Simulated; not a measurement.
# Fe2B2O6, LDA +U: a self-consistent calculation at fixed positions

Program: an electronic-structure code (development build), plane waves with its own PAW datasets. The cell is strained, with displaced atoms. It was generated, and needn't be a real material.

## Input

Lengths are in Å, energies in eV and positions fractional. Keys for the starting density, mixing and convergence are left out.

```yaml
crystal:
  lattice:
    - [4.52766, -0.032457, 0.059451]
    - [-2.291939, 3.97121, 0.008044]
    - [0.080803, -2.591121, 4.832305]
  atoms:
    - { symbol: Fe, position: [0.992892, 0.993323, 0.989998] }
    - { symbol: Fe, position: [0.486265, 0.981544, 0.491022] }
    - { symbol: B, position: [0.261795, 0.521097, 0.759376] }
    - { symbol: B, position: [0.771969, 0.487497, 0.243929] }
    - { symbol: O, position: [0.556894, 0.484382, 0.75937] }
    - { symbol: O, position: [0.255005, 0.785397, 0.746146] }
    - { symbol: O, position: [0.961825, 0.1924, 0.748525] }
    - { symbol: O, position: [0.461333, 0.511605, 0.253878] }
    - { symbol: O, position: [0.726589, 0.187922, 0.236179] }
    - { symbol: O, position: [0.033128, 0.776096, 0.269881] }
kpoints:
  mp_grid: { grid: [5, 5, 4], shift: [0.5, 0.0, 0.5] }
magnetization:
  spin_polarized: true
scf:
  occupations: { method: fermi_dirac }
hamiltonian:
  pseudopotentials: { kind: paw }
  xc: lda
  hubbard:
    projectors: all-electron-ortho-atomic
    sites:
      - { species: Fe, l: d, u_eff: 4.14 }
      - { species: O, l: p, u_eff: 0.0 }
    v: [{ species: [Fe, O], l: [d, p], v: 0.53, r_cut: 2.324 }]
basis:
  ecutwfc: 420
```

## Result

- Free energy: -12469.3694 eV per cell, -1246.9369 eV per atom (its zero depends on the PAW datasets)
- Energy extrapolated to zero smearing: -12469.3694 eV per cell
- Valence electrons: 74
- k-points at the start of the run: 50
- Spin: collinear
- Total spin moment of the cell: about 0.0 μB

Electrons near each atom are the smooth valence density's integral over a sphere (radii in Å: Fe 1.40, B 1.15, O 0.95). The spheres may overlap, only waves up to 11 Å⁻¹ are summed, and the values aren't ionic charges. The spin moments are the program's own, from other spheres that don't overlap.

| Atom | Electrons | Spin moment, μB |
|---|---|---|
| Fe 1 | 15.67 | -3.79 |
| Fe 2 | 15.92 | 3.81 |
| B 3 | 5.58 | 0.00 |
| B 4 | 6.48 | 0.00 |
| O 5 | 5.84 | -0.02 |
| O 6 | 6.01 | 0.00 |
| O 7 | 5.85 | -0.05 |
| O 8 | 5.81 | 0.03 |
| O 9 | 6.01 | 0.00 |
| O 10 | 6.06 | 0.03 |

Long-wave Fourier components of the smooth valence density, as its integral over the cell times exp(-iG·r), in electrons:

| h k l | d, Å | Re | Im |
|---|---|---|---|
| 0 0 1 | 4.856 | -0.03 | 0.10 |
| 1 -1 0 | 3.803 | -0.55 | 0.00 |
| 1 0 0 | 3.801 | -0.54 | 0.16 |
| 0 1 -1 | 3.798 | -0.92 | -2.39 |
| 0 1 0 | 3.503 | 16.7 | 2.36 |
| 1 -1 1 | 3.494 | 17.0 | 2.38 |
| 1 0 -1 | 3.396 | 15.5 | 0.47 |
| 1 0 1 | 2.706 | 26.0 | 3.65 |
| 1 -1 -1 | 2.661 | 25.8 | -1.61 |
| 0 1 -2 | 2.653 | 27.7 | -0.29 |
| 0 0 2 | 2.428 | -5.04 | 3.05 |
| 0 1 1 | 2.367 | 0.44 | -1.34 |
| 1 -1 2 | 2.360 | 1.44 | 2.02 |
| 1 0 -2 | 2.300 | -0.25 | -1.30 |

This state isn't known to be the ground state.
